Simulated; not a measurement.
# SnS4Cu2Hg, PBE: a self-consistent calculation at fixed positions

Program: an electronic-structure code (development build), plane waves with its own PAW datasets. The cell is a known structure type with other elements put in, then strained and with its atoms displaced. It was generated, and needn't be a real material.

## Input

Lengths are in Å, energies in eV and positions fractional. Keys for the starting density, mixing and convergence are left out.

```yaml
crystal:
  lattice:
    - [0.024047, 5.756435, -0.01985]
    - [5.722013, 0.024047, -0.076766]
    - [2.948218, 2.909683, -5.632841]
  atoms:
    - { symbol: Sn, position: [0.540276, 0.512674, 0.006541] }
    - { symbol: S, position: [0.428405, 0.457538, 0.700927] }
    - { symbol: S, position: [0.621632, 0.154812, 0.252698] }
    - { symbol: S, position: [0.908898, 0.932814, 0.696461] }
    - { symbol: S, position: [0.09527, 0.621258, 0.314129] }
    - { symbol: Cu, position: [0.748089, 0.285442, 0.482582] }
    - { symbol: Cu, position: [0.289356, 0.740623, 0.511006] }
    - { symbol: Hg, position: [0.952552, 0.941675, 0.036694] }
kpoints:
  mp_grid: { grid: [4, 4, 3], shift: [0.5, 0.5, 0.5] }
magnetization:
  spin_polarized: false
scf:
  occupations: { method: fermi_dirac }
  lower_state_search: "off"
hamiltonian:
  pseudopotentials: { kind: paw }
  xc: pbe
basis:
  ecutwfc: 420
```

## Result

- Free energy: -36697.3036 eV per cell, -4587.1629 eV per atom (its zero depends on the PAW datasets)
- Energy extrapolated to zero smearing: -36697.2917 eV per cell
- Valence electrons: 96
- k-points at the start of the run: 24
- Spin: not polarised

Electrons near each atom are the smooth valence density's integral over a sphere (radii in Å: Sn 1.40, S 1.32, Cu 1.40, Hg 1.40). The spheres may overlap, only waves up to 11 Å⁻¹ are summed, and the values aren't ionic charges.

| Atom | Electrons |
|---|---|
| Sn 1 | 12.25 |
| S 2 | 5.50 |
| S 3 | 5.49 |
| S 4 | 5.29 |
| S 5 | 5.30 |
| Cu 6 | 18.59 |
| Cu 7 | 18.79 |
| Hg 8 | 18.57 |

Long-wave Fourier components of the smooth valence density, as its integral over the cell times exp(-iG·r), in electrons:

| h k l | d, Å | Re | Im |
|---|---|---|---|
| 0 0 1 | 5.583 | -11.4 | -5.10 |
| 0 1 1 | 5.147 | 7.02 | 2.26 |
| 1 0 1 | 5.130 | 12.4 | 3.82 |
| 1 0 0 | 5.102 | 0.97 | 9.21 |
| 0 1 0 | 5.037 | -1.29 | 7.25 |
| 1 1 1 | 4.074 | -8.30 | 10.0 |
| 1 -1 0 | 4.041 | -6.30 | -1.75 |
| 1 1 2 | 3.329 | 48.0 | -17.2 |
| 1 -1 -1 | 3.296 | 53.0 | -12.2 |
| 1 1 0 | 3.254 | 51.8 | 9.68 |
| 1 -1 1 | 3.252 | 46.6 | 4.91 |
| 0 1 2 | 3.159 | 4.76 | -0.64 |
| 1 0 2 | 3.135 | -2.15 | 1.96 |
| 1 0 -1 | 3.116 | 3.08 | 8.79 |

This state isn't known to be the ground state.
